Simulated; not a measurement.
# PtN2Br6, a composed functional: a self-consistent calculation at fixed positions

Program: an electronic-structure code (development build), plane waves with its own PAW datasets. The cell is a known structure type with other elements put in, at an estimated volume. It was generated, and needn't be a real material.

## Input

Lengths are in Å, energies in eV and positions fractional. Keys for the starting density, mixing and convergence are left out.

```yaml
crystal:
  lattice:
    - [0.0, 4.869449, 4.869449]
    - [4.869449, 0.0, 4.869449]
    - [4.869449, 4.869449, 0.0]
  atoms:
    - { symbol: Pt, position: [0.0, 0.0, 0.0] }
    - { symbol: "N", position: [0.25, 0.25, 0.25] }
    - { symbol: "N", position: [0.75, 0.75, 0.75] }
    - { symbol: Br, position: [0.76, 0.24, 0.24] }
    - { symbol: Br, position: [0.24, 0.76, 0.24] }
    - { symbol: Br, position: [0.24, 0.76, 0.76] }
    - { symbol: Br, position: [0.76, 0.24, 0.76] }
    - { symbol: Br, position: [0.24, 0.24, 0.76] }
    - { symbol: Br, position: [0.76, 0.76, 0.24] }
kpoints:
  mp_grid: { grid: [3, 3, 3], shift: [0.0, 0.0, 0.0] }
magnetization:
  spin_polarized: false
scf:
  occupations: { method: cold, width: 0.0164 }
  lower_state_search: "off"
hamiltonian:
  pseudopotentials: { kind: paw }
  xc: { exchange: r2scan, correlation: pbesol }
basis:
  ecutwfc: 500
```

## Result

- Free energy: -30100.5609 eV per cell, -3344.5068 eV per atom (its zero depends on the PAW datasets)
- Energy extrapolated to zero smearing: -30100.5607 eV per cell
- Valence electrons: 70
- k-points at the start of the run: 4
- Spin: not polarised

Electrons near each atom are the smooth valence density's integral over a sphere (radii in Å: Pt 1.40, N 1.02, Br 1.40). The spheres may overlap, only waves up to 11 Å⁻¹ are summed, and the values aren't ionic charges.

| Atom | Electrons |
|---|---|
| Pt 1 | 17.53 |
| N 2 | 3.97 |
| N 3 | 3.97 |
| Br 4 | 6.11 |
| Br 5 | 6.11 |
| Br 6 | 6.11 |
| Br 7 | 6.11 |
| Br 8 | 6.11 |
| Br 9 | 6.11 |

Long-wave Fourier components of the smooth valence density, as its integral over the cell times exp(-iG·r), in electrons:

| h k l | d, Å | Re | Im |
|---|---|---|---|
| 0 0 1 | 5.623 | 17.3 | 0.00 |
| 0 1 0 | 5.623 | 17.3 | 0.00 |
| 1 0 0 | 5.623 | 17.3 | 0.00 |
| 1 1 1 | 5.623 | 17.3 | 0.00 |
| 0 1 1 | 4.869 | 15.8 | 0.00 |
| 1 0 1 | 4.869 | 15.8 | 0.00 |
| 1 1 0 | 4.869 | 15.8 | 0.00 |
| 0 1 -1 | 3.443 | 11.8 | 0.00 |
| 1 0 -1 | 3.443 | 11.8 | 0.00 |
| 1 1 2 | 3.443 | 11.8 | 0.00 |
| 1 2 1 | 3.443 | 11.8 | 0.00 |
| 1 -1 0 | 3.443 | 11.8 | 0.00 |
| 2 1 1 | 3.443 | 11.8 | 0.00 |
| 0 1 2 | 2.936 | 10.2 | 0.00 |

This state isn't known to be the ground state.
